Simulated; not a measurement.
# Li2La2Ti2O8, a composed functional: a self-consistent calculation at fixed positions

Program: an electronic-structure code (development build), plane waves with its own PAW datasets. The cell matches entry 1544429 of the Crystallography Open Database, at 0.970 times its volume per atom.

## Input

Lengths are in Å, energies in eV and positions fractional. Keys for the starting density, mixing and convergence are left out.

```yaml
crystal:
  lattice:
    - [3.73408248, 0.0, 0.0]
    - [0.0, 3.73408248, 0.0]
    - [0.0, 0.0, 11.96207255]
  atoms:
    - { symbol: Li, position: [0.0, 0.0, 0.0] }
    - { symbol: Li, position: [0.5, 0.5, 0.0] }
    - { symbol: La, position: [0.0, 0.5, 0.3802] }
    - { symbol: La, position: [0.5, 0.0, 0.6198] }
    - { symbol: Ti, position: [0.0, 0.5, 0.795] }
    - { symbol: Ti, position: [0.5, 0.0, 0.205] }
    - { symbol: O, position: [0.0, 0.0, 0.757] }
    - { symbol: O, position: [0.5, 0.5, 0.757] }
    - { symbol: O, position: [0.5, 0.5, 0.243] }
    - { symbol: O, position: [0.0, 0.0, 0.243] }
    - { symbol: O, position: [0.0, 0.5, 0.582] }
    - { symbol: O, position: [0.5, 0.0, 0.418] }
    - { symbol: O, position: [0.0, 0.5, 0.941] }
    - { symbol: O, position: [0.5, 0.0, 0.059] }
kpoints:
  mp_grid: { grid: [5, 5, 2], shift: [0.0, 0.0, 0.0] }
magnetization:
  spin_polarized: false
scf:
  occupations: { method: fermi_dirac }
  lower_state_search: "off"
hamiltonian:
  pseudopotentials: { kind: paw }
  xc: { exchange: { b88: 0.34, rpbe: 0.66 }, correlation: pbesol }
basis:
  ecutwfc: 420
```

## Result

- Free energy: -22564.0505 eV per cell, -1611.7179 eV per atom (its zero depends on the PAW datasets)
- Energy extrapolated to zero smearing: -22564.0505 eV per cell
- Valence electrons: 100
- k-points at the start of the run: 12
- Spin: not polarised

Electrons near each atom are the smooth valence density's integral over a sphere (radii in Å: Li 1.40, La 1.40, Ti 1.40, O 0.95). The spheres may overlap, only waves up to 11 Å⁻¹ are summed, and the values aren't ionic charges.

| Atom | Electrons |
|---|---|
| Li 1 | 3.49 |
| Li 2 | 3.49 |
| La 3 | 8.28 |
| La 4 | 8.28 |
| Ti 5 | 12.44 |
| Ti 6 | 12.44 |
| O 7 | 5.80 |
| O 8 | 5.80 |
| O 9 | 5.80 |
| O 10 | 5.80 |
| O 11 | 5.65 |
| O 12 | 5.65 |
| O 13 | 5.79 |
| O 14 | 5.79 |

Long-wave Fourier components of the smooth valence density, as its integral over the cell times exp(-iG·r), in electrons:

| h k l | d, Å | Re | Im |
|---|---|---|---|
| 0 0 1 | 11.962 | -0.98 | 0.00 |
| 0 0 2 | 5.981 | -19.4 | 0.00 |
| 0 0 3 | 3.987 | 0.59 | 0.00 |
| 0 1 1 | 3.564 | 0.00 | -16.9 |
| 0 1 -1 | 3.564 | 0.00 | 16.9 |
| 1 0 1 | 3.564 | 0.00 | 16.9 |
| 1 0 -1 | 3.564 | 0.00 | -16.9 |
| 0 1 2 | 3.167 | 0.00 | -15.2 |
| 0 1 -2 | 3.167 | 0.00 | 15.2 |
| 1 0 2 | 3.167 | 0.00 | 15.2 |
| 1 0 -2 | 3.167 | 0.00 | -15.2 |
| 0 0 4 | 2.990 | 16.3 | 0.00 |
| 0 1 3 | 2.725 | 0.00 | -2.16 |
| 0 1 -3 | 2.725 | 0.00 | 2.16 |

This state isn't known to be the ground state.
